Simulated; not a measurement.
# Pb6Y2, r2SCAN: a self-consistent calculation at fixed positions

Program: an electronic-structure code (development build), plane waves with its own PAW datasets. The cell is a known structure type with other elements put in, at an estimated volume, with no exact symmetry. It was generated, and needn't be a real material.

## Input

Lengths are in Å, energies in eV and positions fractional. Keys for the starting density, mixing and convergence are left out.

```yaml
crystal:
  lattice:
    - [4.90279968, -0.02938156, -4.81095993]
    - [-0.03051858, 4.83443507, -0.00113702]
    - [4.98802047, -0.0316556, 4.89617971]
  atoms:
    - { symbol: Pb, position: [0.255111, 0.447106, 0.693362] }
    - { symbol: Pb, position: [0.765595, 0.50975, 0.194834] }
    - { symbol: Pb, position: [0.983252, 0.005534, 0.475562] }
    - { symbol: Pb, position: [0.541593, 0.93754, 0.040165] }
    - { symbol: Pb, position: [0.205169, 0.530156, 0.234826] }
    - { symbol: Pb, position: [0.728684, 0.563606, 0.723861] }
    - { symbol: "Y", position: [0.995006, 0.068893, 0.038947] }
    - { symbol: "Y", position: [0.503094, 0.020415, 0.48639] }
kpoints:
  mp_grid: { grid: [3, 4, 3], shift: [0.0, 0.5, 0.5] }
magnetization:
  spin_polarized: false
scf:
  occupations: { method: cold, width: 0.0207 }
  lower_state_search: "off"
hamiltonian:
  pseudopotentials: { kind: paw }
  xc: r2scan
basis:
  ecutwfc: 500
```

## Result

- Free energy: -79245.4291 eV per cell, -9905.6786 eV per atom (its zero depends on the PAW datasets)
- Energy extrapolated to zero smearing: -79245.4288 eV per cell
- Valence electrons: 106
- k-points at the start of the run: 18
- Spin: not polarised

Electrons near each atom are the smooth valence density's integral over a sphere (radii in Å: Pb 1.40, Y 1.40). The spheres may overlap, only waves up to 11 Å⁻¹ are summed, and the values aren't ionic charges.

| Atom | Electrons |
|---|---|
| Pb 1 | 12.08 |
| Pb 2 | 12.24 |
| Pb 3 | 12.11 |
| Pb 4 | 12.15 |
| Pb 5 | 12.14 |
| Pb 6 | 12.07 |
| Y 7 | 8.90 |
| Y 8 | 8.79 |

Long-wave Fourier components of the smooth valence density, as its integral over the cell times exp(-iG·r), in electrons:

| h k l | d, Å | Re | Im |
|---|---|---|---|
| 0 0 1 | 6.988 | -1.42 | -8.10 |
| 1 0 0 | 6.868 | 2.91 | 5.22 |
| 1 0 1 | 4.945 | -3.91 | 0.31 |
| 1 0 -1 | 4.853 | -4.53 | 12.3 |
| 0 1 0 | 4.834 | -5.82 | 2.74 |
| 0 1 -1 | 3.993 | -2.84 | 7.40 |
| 1 -1 0 | 3.969 | 4.78 | 9.16 |
| 0 1 1 | 3.959 | 0.48 | -1.88 |
| 1 1 0 | 3.937 | -8.07 | -2.25 |
| 0 0 2 | 3.494 | -2.86 | -19.2 |
| 1 -1 1 | 3.478 | -4.83 | 14.4 |
| 1 1 1 | 3.435 | -4.50 | -11.0 |
| 2 0 0 | 3.434 | -4.80 | -6.88 |
| 1 1 -1 | 3.425 | -5.05 | -5.74 |

This state isn't known to be the ground state.
